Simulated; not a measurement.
# Pt7Pd, a composed functional: a self-consistent calculation at fixed positions

Program: an electronic-structure code (development build), plane waves with its own PAW datasets. The cell is a crystal's, with a point defect. It was generated, and needn't be a real material.

## Input

Lengths are in Å, energies in eV and positions fractional. Keys for the starting density, mixing and convergence are left out.

```yaml
crystal:
  lattice:
    - [0.034155, 3.683262, 3.73264]
    - [5.629403, -1.860612, 0.070214]
    - [3.750358, 3.713493, 0.003924]
  atoms:
    - { symbol: Pt, position: [0.997206, 0.998772, 0.013522] }
    - { symbol: Pt, position: [0.003239, 0.989779, 0.495331] }
    - { symbol: Pt, position: [0.506392, 0.489288, 0.254214] }
    - { symbol: Pt, position: [0.486462, 0.49755, 0.752853] }
    - { symbol: Pd, position: [0.523111, 0.009765, 0.977259] }
    - { symbol: Pt, position: [0.516239, 0.010415, 0.485088] }
    - { symbol: Pt, position: [0.999271, 0.495407, 0.238894] }
    - { symbol: Pt, position: [0.001755, 0.495657, 0.741615] }
kpoints:
  mp_grid: { grid: [5, 4, 5], shift: [0.0, 0.5, 0.0] }
magnetization:
  spin_polarized: false
scf:
  occupations: { method: fermi_dirac }
  lower_state_search: "off"
hamiltonian:
  pseudopotentials: { kind: paw }
  xc:
    exchange: { pbe: { weight: 1.0, kappa: 0.939, mu: 0.2332 } }
    correlation: pbe
basis:
  ecutwfc: 420
```

## Result

- Free energy: -94821.8962 eV per cell, -11852.7370 eV per atom (its zero depends on the PAW datasets)
- Energy extrapolated to zero smearing: -94821.7135 eV per cell
- Valence electrons: 144
- k-points at the start of the run: 50
- Spin: not polarised

Electrons near each atom are the smooth valence density's integral over a sphere (radii in Å: Pt 1.40, Pd 1.40). The spheres may overlap, only waves up to 11 Å⁻¹ are summed, and the values aren't ionic charges.

| Atom | Electrons |
|---|---|
| Pt 1 | 17.54 |
| Pt 2 | 17.51 |
| Pt 3 | 17.52 |
| Pt 4 | 17.56 |
| Pd 5 | 17.89 |
| Pt 6 | 17.57 |
| Pt 7 | 17.54 |
| Pt 8 | 17.54 |

Long-wave Fourier components of the smooth valence density, as its integral over the cell times exp(-iG·r), in electrons:

| h k l | d, Å | Re | Im |
|---|---|---|---|
| 0 1 1 | 4.505 | -0.41 | -1.66 |
| 1 0 1 | 4.476 | 1.82 | -1.13 |
| 0 1 0 | 4.377 | 0.48 | -2.73 |
| 1 -1 0 | 4.272 | -0.62 | 1.02 |
| 1 0 0 | 3.764 | -0.35 | 2.57 |
| 1 1 1 | 3.468 | -2.11 | -1.78 |
| 0 0 1 | 3.449 | 0.68 | -0.68 |
| 0 2 1 | 2.900 | 2.16 | -1.69 |
| 1 -1 1 | 2.874 | -3.12 | -0.21 |
| 1 -2 0 | 2.641 | -0.87 | -1.42 |
| 1 1 2 | 2.639 | -1.20 | 1.01 |
| 1 -1 -1 | 2.527 | 0.77 | 2.96 |
| 2 0 1 | 2.524 | -1.03 | -0.85 |
| 1 -2 -1 | 2.514 | -2.64 | 3.50 |

This state isn't known to be the ground state.
